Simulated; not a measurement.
# Ba2Mg2F8, r2SCAN: a self-consistent calculation at fixed positions

Program: an electronic-structure code (development build), plane waves with its own PAW datasets. The cell matches entry 2104452 of the Crystallography Open Database, at 1.017 times its volume per atom.

## Input

Lengths are in Å, energies in eV and positions fractional. Keys for the starting density, mixing and convergence are left out.

```yaml
crystal:
  lattice:
    - [4.147469, 0.0, 0.0]
    - [2.073734, -7.291776, 0.0]
    - [0.0, 0.0, -5.850614]
  atoms:
    - { symbol: Ba, position: [0.85167, 0.29666, 0.4638] }
    - { symbol: Ba, position: [0.14833, 0.70334, 0.9638] }
    - { symbol: Mg, position: [0.41428, 0.17144, 0.0] }
    - { symbol: Mg, position: [0.58572, 0.82856, 0.5] }
    - { symbol: F, position: [0.3044, 0.3912, 0.1947] }
    - { symbol: F, position: [0.6956, 0.6088, 0.6947] }
    - { symbol: F, position: [0.3346, 0.3308, 0.7347] }
    - { symbol: F, position: [0.6654, 0.6692, 0.2347] }
    - { symbol: F, position: [0.475, 0.05, 0.3105] }
    - { symbol: F, position: [0.525, 0.95, 0.8105] }
    - { symbol: F, position: [0.9212, 0.1576, 0.0079] }
    - { symbol: F, position: [0.0788, 0.8424, 0.5079] }
kpoints:
  mp_grid: { grid: [5, 3, 3], shift: [0.5, 0.5, 0.5] }
magnetization:
  spin_polarized: false
scf:
  occupations: { method: gaussian, width: 0.0112 }
  lower_state_search: "off"
hamiltonian:
  pseudopotentials: { kind: paw }
  xc: r2scan
basis:
  ecutwfc: 500
```

## Result

- Free energy: -22284.7630 eV per cell, -1857.0636 eV per atom (its zero depends on the PAW datasets)
- Energy extrapolated to zero smearing: -22284.7630 eV per cell
- Valence electrons: 96
- k-points at the start of the run: 16
- Spin: not polarised

Electrons near each atom are the smooth valence density's integral over a sphere (radii in Å: Ba 1.40, Mg 1.40, F 0.96). The spheres may overlap, only waves up to 11 Å⁻¹ are summed, and the values aren't ionic charges.

| Atom | Electrons |
|---|---|
| Ba 1 | 7.32 |
| Ba 2 | 7.32 |
| Mg 3 | 9.84 |
| Mg 4 | 9.84 |
| F 5 | 6.77 |
| F 6 | 6.77 |
| F 7 | 6.77 |
| F 8 | 6.77 |
| F 9 | 6.78 |
| F 10 | 6.78 |
| F 11 | 6.75 |
| F 12 | 6.75 |

Long-wave Fourier components of the smooth valence density, as its integral over the cell times exp(-iG·r), in electrons:

| h k l | d, Å | Re | Im |
|---|---|---|---|
| 0 1 0 | 7.292 | 7.22 | 0.00 |
| 0 1 1 | 4.563 | -3.24 | -14.3 |
| 0 1 -1 | 4.563 | 3.24 | -14.3 |
| 1 0 0 | 3.989 | -19.1 | 0.00 |
| 1 1 0 | 3.989 | -19.1 | 0.00 |
| 0 2 0 | 3.646 | -15.2 | 0.00 |
| 1 0 1 | 3.296 | -0.27 | -10.4 |
| 1 0 -1 | 3.296 | 0.27 | -10.4 |
| 1 1 1 | 3.296 | 0.27 | 10.4 |
| 1 1 -1 | 3.296 | -0.27 | 10.4 |
| 1 2 0 | 3.155 | 5.59 | 0.00 |
| 1 -1 0 | 3.155 | 5.59 | 0.00 |
| 0 2 1 | 3.094 | -4.96 | -20.9 |
| 0 2 -1 | 3.094 | 4.96 | -20.9 |

This state isn't known to be the ground state.
